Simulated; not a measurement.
# AgMgAs, r2SCAN: a self-consistent calculation at fixed positions

Program: an electronic-structure code (development build), plane waves with its own PAW datasets. The cell is a slab in vacuum. It was generated, and needn't be a real material.

## Input

Lengths are in Å, energies in eV and positions fractional. Keys for the starting density, mixing and convergence are left out.

```yaml
crystal:
  lattice:
    - [4.530483, 0.0, 0.0]
    - [-2.402715, 3.825593, 0.0]
    - [0.0, 0.0, 11.424924]
  atoms:
    - { symbol: Ag, position: [0.544465, 0.397383, 0.150845] }
    - { symbol: Mg, position: [0.891731, 0.052904, 0.07336] }
    - { symbol: As, position: [0.221648, 0.707208, 0.231197] }
kpoints:
  mp_grid: { grid: [5, 5, 1], shift: [0.5, 0.0, 0.0] }
magnetization:
  spin_polarized: false
scf:
  occupations: { method: fermi_dirac }
  lower_state_search: "off"
hamiltonian:
  pseudopotentials: { kind: paw }
  xc: r2scan
basis:
  ecutwfc: 500
```

## Result

- Free energy: -14393.8150 eV per cell, -4797.9383 eV per atom (its zero depends on the PAW datasets)
- Energy extrapolated to zero smearing: -14393.7896 eV per cell
- Valence electrons: 44
- k-points at the start of the run: 13
- Spin: not polarised

Electrons near each atom are the smooth valence density's integral over a sphere (radii in Å: Ag 1.40, Mg 1.40, As 1.40). The spheres may overlap, only waves up to 11 Å⁻¹ are summed, and the values aren't ionic charges.

| Atom | Electrons |
|---|---|
| Ag 1 | 18.12 |
| Mg 2 | 8.77 |
| As 3 | 13.82 |

Long-wave Fourier components of the smooth valence density, as its integral over the cell times exp(-iG·r), in electrons:

| h k l | d, Å | Re | Im |
|---|---|---|---|
| 0 0 1 | 11.425 | 21.0 | -33.8 |
| 0 0 2 | 5.713 | -13.0 | -26.1 |
| 1 -1 0 | 3.959 | 1.41 | -4.21 |
| 1 0 0 | 3.837 | -6.06 | -2.51 |
| 0 1 0 | 3.826 | -7.51 | -0.15 |
| 0 0 3 | 3.808 | -16.6 | -1.38 |
| 1 -1 1 | 3.741 | 1.94 | 1.50 |
| 1 -1 -1 | 3.741 | 12.7 | -3.23 |
| 1 0 1 | 3.637 | -8.16 | 11.6 |
| 1 0 -1 | 3.637 | 3.08 | -1.31 |
| 0 1 1 | 3.628 | 2.01 | 3.09 |
| 0 1 -1 | 3.628 | -3.36 | -14.8 |
| 1 -1 2 | 3.254 | 5.05 | -2.15 |
| 1 -1 -2 | 3.254 | 14.8 | 14.3 |

This state isn't known to be the ground state.
